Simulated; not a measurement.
# NbO6Ba2Tb, PBE: a self-consistent calculation at fixed positions

Program: an electronic-structure code (development build), plane waves with its own PAW datasets. The cell is a crystal's, with a point defect. It was generated, and needn't be a real material.

## Input

Lengths are in Å, energies in eV and positions fractional. Keys for the starting density, mixing and convergence are left out.

```yaml
crystal:
  lattice:
    - [-0.008878, 5.855687, -0.016161]
    - [5.879521, -0.008878, 0.006663]
    - [2.9306, 2.934858, -4.099257]
  atoms:
    - { symbol: Nb, position: [0.463142, 0.498938, 0.049546] }
    - { symbol: O, position: [0.282599, 0.237796, 0.032876] }
    - { symbol: O, position: [0.205583, 0.709753, 0.011509] }
    - { symbol: O, position: [0.707735, 0.748666, 0.002193] }
    - { symbol: O, position: [0.759069, 0.264706, 0.020716] }
    - { symbol: Ba, position: [0.769494, 0.255211, 0.48101] }
    - { symbol: Ba, position: [0.247177, 0.725338, 0.513788] }
    - { symbol: O, position: [0.247456, 0.223311, 0.488447] }
    - { symbol: O, position: [0.726009, 0.736049, 0.546299] }
    - { symbol: Tb, position: [0.999495, 0.990044, 0.01262] }
kpoints:
  mp_grid: { grid: [4, 4, 5], shift: [0.0, 0.0, 0.5] }
magnetization:
  spin_polarized: false
scf:
  occupations: { method: fermi_dirac }
  lower_state_search: "off"
hamiltonian:
  pseudopotentials: { kind: paw }
  xc: pbe
basis:
  ecutwfc: 420
```

## Result

- Free energy: -29807.8156 eV per cell, -2980.7816 eV per atom (its zero depends on the PAW datasets)
- Energy extrapolated to zero smearing: -29807.4019 eV per cell
- Valence electrons: 88
- k-points at the start of the run: 42
- Spin: not polarised

Electrons near each atom are the smooth valence density's integral over a sphere (radii in Å: Nb 1.40, O 0.95, Ba 1.40, Tb 1.40). The spheres may overlap, only waves up to 11 Å⁻¹ are summed, and the values aren't ionic charges.

| Atom | Electrons |
|---|---|
| Nb 1 | 12.50 |
| O 2 | 5.75 |
| O 3 | 5.80 |
| O 4 | 5.79 |
| O 5 | 5.69 |
| Ba 6 | 7.43 |
| Ba 7 | 7.41 |
| O 8 | 5.83 |
| O 9 | 5.71 |
| Tb 10 | 17.39 |

Long-wave Fourier components of the smooth valence density, as its integral over the cell times exp(-iG·r), in electrons:

| h k l | d, Å | Re | Im |
|---|---|---|---|
| 0 1 0 | 4.781 | 3.32 | 0.69 |
| 1 0 1 | 4.776 | 3.32 | -0.12 |
| 0 1 1 | 4.771 | 0.60 | 2.46 |
| 1 0 0 | 4.751 | 5.25 | -1.99 |
| 1 -1 0 | 4.155 | 22.0 | 1.45 |
| 1 1 1 | 4.143 | 22.2 | 1.22 |
| 0 0 1 | 4.095 | 22.3 | -5.05 |
| 0 2 1 | 2.940 | 15.5 | 0.50 |
| 2 0 1 | 2.928 | 17.5 | -0.54 |
| 1 -1 1 | 2.925 | 14.8 | -1.80 |
| 1 1 2 | 2.916 | 15.5 | -2.04 |
| 1 1 0 | 2.909 | 14.8 | 1.41 |
| 1 -1 -1 | 2.908 | 14.7 | 1.84 |
| 1 -2 0 | 2.508 | 10.1 | -2.89 |

This state isn't known to be the ground state.
